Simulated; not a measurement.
# Cu2, PBE +U with spin-orbit coupling: a self-consistent calculation at fixed positions

Program: an electronic-structure code (development build), plane waves with its own PAW datasets. The cell is a crystal's, with a point defect. It was generated, and needn't be a real material.

## Input

Lengths are in Å, energies in eV and positions fractional. Keys for the starting density, mixing and convergence are left out.

```yaml
crystal:
  lattice:
    - [2.264249, 3.911613, 0.002855]
    - [-2.248302, 3.902406, 0.005487]
    - [-0.002083, 0.003812, 3.562107]
  atoms:
    - { symbol: Cu, position: [0.333727, 0.382023, 0.51396], spin: 1, spin_axis: [-0.00058, 0.00107, 1.0] }
    - { symbol: Cu, position: [0.66798, 0.694352, 0.566602], spin: 1, spin_axis: [-0.00058, 0.00107, 1.0] }
kpoints:
  mp_grid: { grid: [5, 5, 5], shift: [0.0, 0.0, 0.5] }
magnetization:
  noncollinear: true
  spin_orbit: true
scf:
  occupations: { method: fermi_dirac }
hamiltonian:
  pseudopotentials: { kind: paw_fr }
  xc: pbe
  hubbard:
    projectors: all-electron-ortho-atomic
    sites: [{ species: Cu, l: d, u: 3.96, j: 0.95 }]
basis:
  ecutwfc: 420
```

## Result

- Free energy: -13247.6917 eV per cell, -6623.8458 eV per atom (its zero depends on the PAW datasets)
- Energy extrapolated to zero smearing: -13247.6796 eV per cell
- Valence electrons: 38
- k-points at the start of the run: 63
- Spin: spinor wavefunctions, with every site's spin moment under 0.01 μB

Electrons near each atom are the smooth valence density's integral over a sphere (radii in Å: Cu 1.40). The spheres may overlap, only waves up to 11 Å⁻¹ are summed, and the values aren't ionic charges.

| Atom | Electrons |
|---|---|
| Cu 1 | 18.04 |
| Cu 2 | 18.04 |

Eigenvalues of the Hubbard occupation matrices (spin and orbital together):

- Cu 1 3d: 0.99 0.99 0.99 0.99 0.99 0.99 1.00 1.00 1.00 1.00
- Cu 2 3d: 0.99 0.99 0.99 0.99 0.99 0.99 1.00 1.00 1.00 1.00

Long-wave Fourier components of the smooth valence density, as its integral over the cell times exp(-iG·r), in electrons:

| h k l | d, Å | Re | Im |
|---|---|---|---|
| 1 0 0 | 3.915 | -16.0 | 0.09 |
| 1 1 0 | 3.907 | -13.8 | 3.45 |
| 0 1 0 | 3.901 | -17.3 | 4.24 |
| 0 0 1 | 3.562 | -29.8 | 7.70 |
| 1 1 1 | 2.635 | 14.1 | -7.66 |
| 1 0 1 | 2.635 | 9.25 | -2.45 |
| 1 0 -1 | 2.635 | 16.8 | 4.25 |
| 0 1 1 | 2.633 | 9.97 | -5.36 |
| 1 1 -1 | 2.630 | 7.98 | 0.06 |
| 0 1 -1 | 2.628 | 18.7 | 0.25 |
| 2 1 0 | 2.260 | 24.2 | -6.19 |
| 1 -1 0 | 2.256 | 24.3 | 5.79 |
| 1 2 0 | 2.252 | 21.9 | -11.5 |
| 2 0 0 | 1.957 | -11.3 | 0.12 |

This state isn't known to be the ground state.
